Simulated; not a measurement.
# K3Dy3Sb2, a composed functional: a self-consistent calculation at fixed positions

Program: an electronic-structure code (development build), plane waves with its own PAW datasets. The cell is a known structure type with other elements put in, at an estimated volume. It was generated, and needn't be a real material.

## Input

Lengths are in Å, energies in eV and positions fractional. Keys for the starting density, mixing and convergence are left out.

```yaml
crystal:
  lattice:
    - [6.408492, 0.0, 0.0]
    - [-3.204246, 5.549922, 0.0]
    - [-3.204246, 1.849974, 7.416946]
  atoms:
    - { symbol: K, position: [0.5, 0.5, 0.5] }
    - { symbol: Dy, position: [0.5, 0.0, 0.0] }
    - { symbol: Dy, position: [0.0, 0.5, 0.0] }
    - { symbol: Dy, position: [0.5, 0.5, 0.0] }
    - { symbol: Sb, position: [0.2423, 0.7577, 0.7269] }
    - { symbol: Sb, position: [0.7577, 0.2423, 0.2731] }
    - { symbol: K, position: [0.0807, 0.9193, 0.2421] }
    - { symbol: K, position: [0.9193, 0.0807, 0.7579] }
kpoints:
  mp_grid: { grid: [4, 4, 3], shift: [0.0, 0.0, 0.0] }
magnetization:
  spin_polarized: false
scf:
  occupations: { method: fermi_dirac, width: 0.1214 }
  lower_state_search: "off"
hamiltonian:
  pseudopotentials: { kind: paw }
  xc: { exchange: { slater: 0.43, rpbe: 0.57 }, correlation: lda }
basis:
  ecutwfc: 420
```

## Result

- Free energy: -49197.8935 eV per cell, -6149.7367 eV per atom (its zero depends on the PAW datasets)
- Energy extrapolated to zero smearing: -49196.5011 eV per cell
- Valence electrons: 117
- k-points at the start of the run: 17
- Spin: not polarised

Electrons near each atom are the smooth valence density's integral over a sphere (radii in Å: K 1.40, Dy 1.40, Sb 1.40). The spheres may overlap, only waves up to 11 Å⁻¹ are summed, and the values aren't ionic charges.

| Atom | Electrons |
|---|---|
| K 1 | 7.83 |
| Dy 2 | 18.21 |
| Dy 3 | 18.21 |
| Dy 4 | 18.21 |
| Sb 5 | 13.44 |
| Sb 6 | 13.44 |
| K 7 | 7.90 |
| K 8 | 7.90 |

Long-wave Fourier components of the smooth valence density, as its integral over the cell times exp(-iG·r), in electrons:

| h k l | d, Å | Re | Im |
|---|---|---|---|
| 0 0 1 | 7.417 | 43.6 | 0.00 |
| 0 1 0 | 5.385 | -10.3 | 0.00 |
| 1 0 0 | 5.385 | -10.3 | 0.00 |
| 1 -1 -1 | 5.385 | -10.3 | 0.00 |
| 0 1 1 | 4.966 | -26.7 | 0.00 |
| 1 0 -1 | 4.966 | -26.7 | 0.00 |
| 1 -1 0 | 4.966 | -26.7 | 0.00 |
| 0 1 -1 | 3.929 | 7.17 | 0.00 |
| 1 0 1 | 3.929 | 7.17 | 0.00 |
| 1 -1 -2 | 3.929 | 7.17 | 0.00 |
| 0 0 2 | 3.708 | 17.6 | 0.00 |
| 1 0 -2 | 3.472 | -24.3 | 0.00 |
| 1 -1 1 | 3.472 | -24.3 | 0.00 |
| 0 1 2 | 3.472 | -24.3 | 0.00 |

This state isn't known to be the ground state.
